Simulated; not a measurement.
# EuP, PBE +U with spin-orbit coupling: a self-consistent calculation at fixed positions

Program: an electronic-structure code (development build), plane waves with its own PAW datasets. The cell is a known structure type with other elements put in, at an estimated volume. It was generated, and needn't be a real material.

## Input

Lengths are in Å, energies in eV and positions fractional. Keys for the starting density, mixing and convergence are left out.

```yaml
crystal:
  lattice:
    - [0.0, 2.85056294, 2.85056294]
    - [2.85056294, 0.0, 2.85056294]
    - [2.85056294, 2.85056294, 0.0]
  atoms:
    - { symbol: Eu, position: [0.0, 0.0, 0.0] }
    - { symbol: P, position: [0.5, 0.5, 0.5] }
kpoints:
  mp_grid: { grid: [6, 6, 6], shift: [0.0, 0.0, 0.0] }
magnetization:
  noncollinear: true
  spin_orbit: true
scf:
  occupations: { method: fermi_dirac, width: 0.0651 }
hamiltonian:
  pseudopotentials: { kind: paw_fr }
  xc: pbe
  hubbard:
    projectors: all-electron-ortho-atomic
    sites: [{ species: Eu, l: f, u: 5.51, j: 0.58 }]
basis:
  ecutwfc: 420
```

## Result

- Free energy: -9530.5527 eV per cell, -4765.2764 eV per atom (its zero depends on the PAW datasets)
- Energy extrapolated to zero smearing: -9530.5490 eV per cell
- Valence electrons: 22
- k-points at the start of the run: 16
- Spin: spinor wavefunctions, with every site's spin moment under 0.01 μB

Electrons near each atom are the smooth valence density's integral over a sphere (radii in Å: Eu 1.40, P 1.39). The spheres may overlap, only waves up to 11 Å⁻¹ are summed, and the values aren't ionic charges.

| Atom | Electrons |
|---|---|
| Eu 1 | 14.66 |
| P 2 | 4.63 |

Eigenvalues of the Hubbard occupation matrices (spin and orbital together):

- Eu 1 4f: 0.00 0.00 0.01 0.01 0.01 0.01 0.01 0.01 1.00 1.00 1.00 1.00 1.00 1.00

Long-wave Fourier components of the smooth valence density, as its integral over the cell times exp(-iG·r), in electrons:

| h k l | d, Å | Re | Im |
|---|---|---|---|
| 0 0 1 | 3.292 | 8.04 | 0.00 |
| 0 1 0 | 3.292 | 8.04 | 0.00 |
| 1 0 0 | 3.292 | 8.04 | 0.00 |
| 1 1 1 | 3.292 | 8.04 | 0.00 |
| 0 1 1 | 2.851 | 10.7 | 0.00 |
| 1 0 1 | 2.851 | 10.7 | 0.00 |
| 1 1 0 | 2.851 | 10.7 | 0.00 |
| 0 1 -1 | 2.016 | 6.17 | 0.00 |
| 1 0 -1 | 2.016 | 6.17 | 0.00 |
| 1 1 2 | 2.016 | 6.17 | 0.00 |
| 1 -1 0 | 2.016 | 6.17 | 0.00 |
| 1 2 1 | 2.016 | 6.17 | 0.00 |
| 2 1 1 | 2.016 | 6.17 | 0.00 |
| 0 1 2 | 1.719 | 4.46 | 0.00 |

A later search on this cell and these settings reached a lower state, so the state above isn't the ground state.
